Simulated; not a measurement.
# Er16S16, PBE: a self-consistent calculation at fixed positions

Program: an electronic-structure code (development build), plane waves with its own PAW datasets. The cell is a slab in vacuum. It was generated, and needn't be a real material.

## Input

Lengths are in Å, energies in eV and positions fractional. Keys for the starting density, mixing and convergence are left out.

```yaml
crystal:
  lattice:
    - [3.791156, 0.0, 0.0]
    - [1.81112, 3.341253, 0.0]
    - [0.0, 0.0, 64.22619146]
  atoms:
    - { symbol: Er, position: [0.274965, 0.242071, 0.15858488] }
    - { symbol: Er, position: [0.595183, 0.503305, 0.20640768] }
    - { symbol: Er, position: [0.896074, 0.824197, 0.25423146] }
    - { symbol: Er, position: [0.233232, 0.171925, 0.2999043] }
    - { symbol: Er, position: [0.585619, 0.460062, 0.34728362] }
    - { symbol: Er, position: [0.856108, 0.760792, 0.39470007] }
    - { symbol: Er, position: [0.24602, 0.050577, 0.44253362] }
    - { symbol: Er, position: [0.520519, 0.391304, 0.4904795] }
    - { symbol: Er, position: [0.874725, 0.718124, 0.53735674] }
    - { symbol: Er, position: [0.164805, 0.015588, 0.58398099] }
    - { symbol: Er, position: [0.497846, 0.342434, 0.63119035] }
    - { symbol: Er, position: [0.797306, 0.639346, 0.67964418] }
    - { symbol: Er, position: [0.173644, 0.964048, 0.72500248] }
    - { symbol: Er, position: [0.461768, 0.259174, 0.77317107] }
    - { symbol: Er, position: [0.845045, 0.5077, 0.82235652] }
    - { symbol: Er, position: [0.151095, 0.848332, 0.86765524] }
    - { symbol: S, position: [0.548541, 0.599649, 0.13234476] }
    - { symbol: S, position: [0.897382, 0.865524, 0.18032971] }
    - { symbol: S, position: [0.267378, 0.158398, 0.22816521] }
    - { symbol: S, position: [0.590327, 0.477596, 0.2735538] }
    - { symbol: S, position: [0.912819, 0.797512, 0.32538055] }
    - { symbol: S, position: [0.22793, 0.107315, 0.36887412] }
    - { symbol: S, position: [0.541637, 0.433901, 0.41847667] }
    - { symbol: S, position: [0.871683, 0.751997, 0.46534806] }
    - { symbol: S, position: [0.175544, 0.02962, 0.51411836] }
    - { symbol: S, position: [0.518217, 0.390717, 0.56204568] }
    - { symbol: S, position: [0.860855, 0.665972, 0.60676222] }
    - { symbol: S, position: [0.170277, 0.975723, 0.65533521] }
    - { symbol: S, position: [0.538531, 0.236885, 0.70348427] }
    - { symbol: S, position: [0.86461, 0.564181, 0.74886894] }
    - { symbol: S, position: [0.157808, 0.918219, 0.79684608] }
    - { symbol: S, position: [0.535135, 0.172462, 0.84420099] }
kpoints:
  mp_grid: { grid: [5, 5, 1], shift: [0.0, 0.5, 0.0] }
magnetization:
  spin_polarized: false
scf:
  occupations: { method: gaussian, width: 0.0608 }
  lower_state_search: "off"
hamiltonian:
  pseudopotentials: { kind: paw }
  xc: pbe
efield:
  axis: 3
  dipole_correction: true
basis:
  ecutwfc: 420
```

## Result

- Free energy: -207867.5915 eV per cell, -6495.8622 eV per atom (its zero depends on the PAW datasets)
- Energy extrapolated to zero smearing: -207867.1467 eV per cell
- Valence electrons: 448
- k-points at the start of the run: 13
- Spin: not polarised

Electrons near each atom are the smooth valence density's integral over a sphere (radii in Å: Er 1.40, S 1.32). The spheres may overlap, only waves up to 11 Å⁻¹ are summed, and the values aren't ionic charges.

| Atom | Electrons |
|---|---|
| Er 1 | 20.14 |
| Er 2 | 20.20 |
| Er 3 | 20.31 |
| Er 4 | 20.13 |
| Er 5 | 20.31 |
| Er 6 | 20.17 |
| Er 7 | 20.24 |
| Er 8 | 20.18 |
| Er 9 | 20.22 |
| Er 10 | 20.29 |
| Er 11 | 20.18 |
| Er 12 | 20.23 |
| Er 13 | 20.30 |
| Er 14 | 20.20 |
| Er 15 | 20.25 |
| Er 16 | 20.10 |
| S 17 | 5.16 |
| S 18 | 5.59 |
| S 19 | 5.59 |
| S 20 | 5.66 |
| S 21 | 5.59 |
| S 22 | 5.60 |
| S 23 | 5.59 |
| S 24 | 5.58 |
| S 25 | 5.61 |
| S 26 | 5.61 |
| S 27 | 5.60 |
| S 28 | 5.57 |
| S 29 | 5.67 |
| S 30 | 5.59 |
| S 31 | 5.56 |
| S 32 | 5.65 |

Long-wave Fourier components of the smooth valence density, as its integral over the cell times exp(-iG·r), in electrons:

| h k l | d, Å | Re | Im |
|---|---|---|---|
| 0 0 1 | 64.226 | -130 | 6.82 |
| 0 0 2 | 32.113 | -93.8 | 9.27 |
| 0 0 3 | 21.409 | -46.1 | 8.65 |
| 0 0 4 | 16.056 | -4.31 | -0.65 |
| 0 0 5 | 12.845 | 20.8 | -6.19 |
| 0 0 6 | 10.704 | 29.8 | -12.7 |
| 0 0 7 | 9.175 | 24.9 | -6.34 |
| 0 0 8 | 8.028 | 4.11 | 2.57 |
| 0 0 9 | 7.136 | -13.4 | 4.18 |
| 0 0 10 | 6.423 | -18.5 | 10.5 |
| 0 0 11 | 5.839 | -12.2 | 11.2 |
| 0 0 12 | 5.352 | -2.51 | -3.08 |
| 0 0 13 | 4.941 | 6.19 | -6.64 |
| 0 0 14 | 4.588 | 14.3 | -7.49 |

This state isn't known to be the ground state.
